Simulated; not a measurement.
# La3In, r2SCAN: a self-consistent calculation at fixed positions

Program: an electronic-structure code (development build), plane waves with its own PAW datasets. The cell is a known structure type with other elements put in, at an estimated volume, with no exact symmetry. It was generated, and needn't be a real material.

## Input

Lengths are in Å, energies in eV and positions fractional. Keys for the starting density, mixing and convergence are left out.

```yaml
crystal:
  lattice:
    - [5.17928428, 0.09326548, 0.06822495]
    - [0.09326548, 5.2160851, -0.01422782]
    - [0.06822495, -0.01422782, 5.05723019]
  atoms:
    - { symbol: La, position: [0.973802, 0.51069, 0.521266] }
    - { symbol: La, position: [0.468013, 0.012146, 0.511697] }
    - { symbol: La, position: [0.571947, 0.515571, 0.99491] }
    - { symbol: In, position: [0.97634, 0.98049, 0.990717] }
kpoints:
  mp_grid: { grid: [4, 4, 4], shift: [0.5, 0.5, 0.5] }
magnetization:
  spin_polarized: false
scf:
  occupations: { method: cold, width: 0.03 }
  lower_state_search: "off"
hamiltonian:
  pseudopotentials: { kind: paw }
  xc: r2scan
basis:
  ecutwfc: 500
```

## Result

- Free energy: -24407.1375 eV per cell, -6101.7844 eV per atom (its zero depends on the PAW datasets)
- Energy extrapolated to zero smearing: -24407.1374 eV per cell
- Valence electrons: 46
- k-points at the start of the run: 32
- Spin: not polarised

Electrons near each atom are the smooth valence density's integral over a sphere (radii in Å: La 1.40, In 1.40). The spheres may overlap, only waves up to 11 Å⁻¹ are summed, and the values aren't ionic charges.

| Atom | Electrons |
|---|---|
| La 1 | 8.28 |
| La 2 | 8.22 |
| La 3 | 8.30 |
| In 4 | 11.49 |

Long-wave Fourier components of the smooth valence density, as its integral over the cell times exp(-iG·r), in electrons:

| h k l | d, Å | Re | Im |
|---|---|---|---|
| 0 1 0 | 5.213 | 3.08 | 2.00 |
| 1 0 0 | 5.175 | 3.85 | 4.67 |
| 0 0 1 | 5.056 | 3.26 | 2.42 |
| 1 1 0 | 3.741 | 2.56 | -1.66 |
| 1 0 1 | 3.666 | 3.83 | 4.46 |
| 0 1 -1 | 3.641 | 3.68 | 1.63 |
| 0 1 1 | 3.618 | 3.48 | 1.63 |
| 1 -1 0 | 3.609 | 3.71 | -4.19 |
| 1 0 -1 | 3.569 | 4.30 | 3.01 |
| 1 1 1 | 3.029 | 18.6 | 0.57 |
| 1 1 -1 | 2.986 | 18.1 | 1.11 |
| 1 -1 1 | 2.970 | 18.7 | 0.57 |
| 1 -1 -1 | 2.906 | 17.6 | 0.97 |
| 0 2 0 | 2.607 | 15.2 | 0.14 |

This state isn't known to be the ground state.
